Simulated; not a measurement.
# LaB6, PBE: a self-consistent calculation at fixed positions

Program: an electronic-structure code (development build), plane waves with its own PAW datasets. The cell is a known structure type with other elements put in, at an estimated volume, with no exact symmetry. It was generated, and needn't be a real material.

## Input

Lengths are in Å, energies in eV and positions fractional. Keys for the starting density, mixing and convergence are left out.

```yaml
crystal:
  lattice:
    - [4.16975244, 0.01621918, -0.02788818]
    - [0.01621918, 4.1697895, -0.02143356]
    - [-0.02788818, -0.02143356, 4.13806342]
  atoms:
    - { symbol: La, position: [0.006675, 0.995887, 0.998735] }
    - { symbol: B, position: [0.202831, 0.502895, 0.496219] }
    - { symbol: B, position: [0.498401, 0.203653, 0.503473] }
    - { symbol: B, position: [0.808206, 0.488407, 0.498438] }
    - { symbol: B, position: [0.504866, 0.810575, 0.495088] }
    - { symbol: B, position: [0.500888, 0.50293, 0.20109] }
    - { symbol: B, position: [0.49463, 0.495973, 0.793957] }
kpoints:
  mp_grid: { grid: [4, 4, 4], shift: [0.5, 0.0, 0.0] }
magnetization:
  spin_polarized: false
scf:
  occupations: { method: fermi_dirac, width: 0.0112 }
  lower_state_search: "off"
hamiltonian:
  pseudopotentials: { kind: paw }
  xc: pbe
basis:
  ecutwfc: 420
```

## Result

- Free energy: -7189.4186 eV per cell, -1027.0598 eV per atom (its zero depends on the PAW datasets)
- Energy extrapolated to zero smearing: -7189.4186 eV per cell
- Valence electrons: 29
- k-points at the start of the run: 32
- Spin: not polarised

Electrons near each atom are the smooth valence density's integral over a sphere (radii in Å: La 1.40, B 1.15). The spheres may overlap, only waves up to 11 Å⁻¹ are summed, and the values aren't ionic charges.

| Atom | Electrons |
|---|---|
| La 1 | 8.20 |
| B 2 | 3.61 |
| B 3 | 3.65 |
| B 4 | 3.50 |
| B 5 | 3.48 |
| B 6 | 3.55 |
| B 7 | 3.58 |

Long-wave Fourier components of the smooth valence density, as its integral over the cell times exp(-iG·r), in electrons:

| h k l | d, Å | Re | Im |
|---|---|---|---|
| 0 1 0 | 4.170 | -0.63 | -0.03 |
| 1 0 0 | 4.169 | -0.65 | -0.33 |
| 0 0 1 | 4.138 | -0.80 | -0.02 |
| 1 1 0 | 2.960 | 4.89 | 0.07 |
| 1 0 -1 | 2.957 | 4.89 | -0.18 |
| 0 1 -1 | 2.952 | 4.75 | 0.18 |
| 1 -1 0 | 2.937 | 4.68 | -0.20 |
| 0 1 1 | 2.922 | 4.90 | 0.29 |
| 1 0 1 | 2.917 | 4.83 | -0.15 |
| 1 1 -1 | 2.426 | 4.57 | -0.15 |
| 1 -1 -1 | 2.397 | 4.32 | -0.22 |
| 1 -1 1 | 2.393 | 4.43 | -0.13 |
| 1 1 1 | 2.388 | 4.13 | -0.06 |
| 0 2 0 | 2.085 | 3.21 | 0.26 |

This state isn't known to be the ground state.
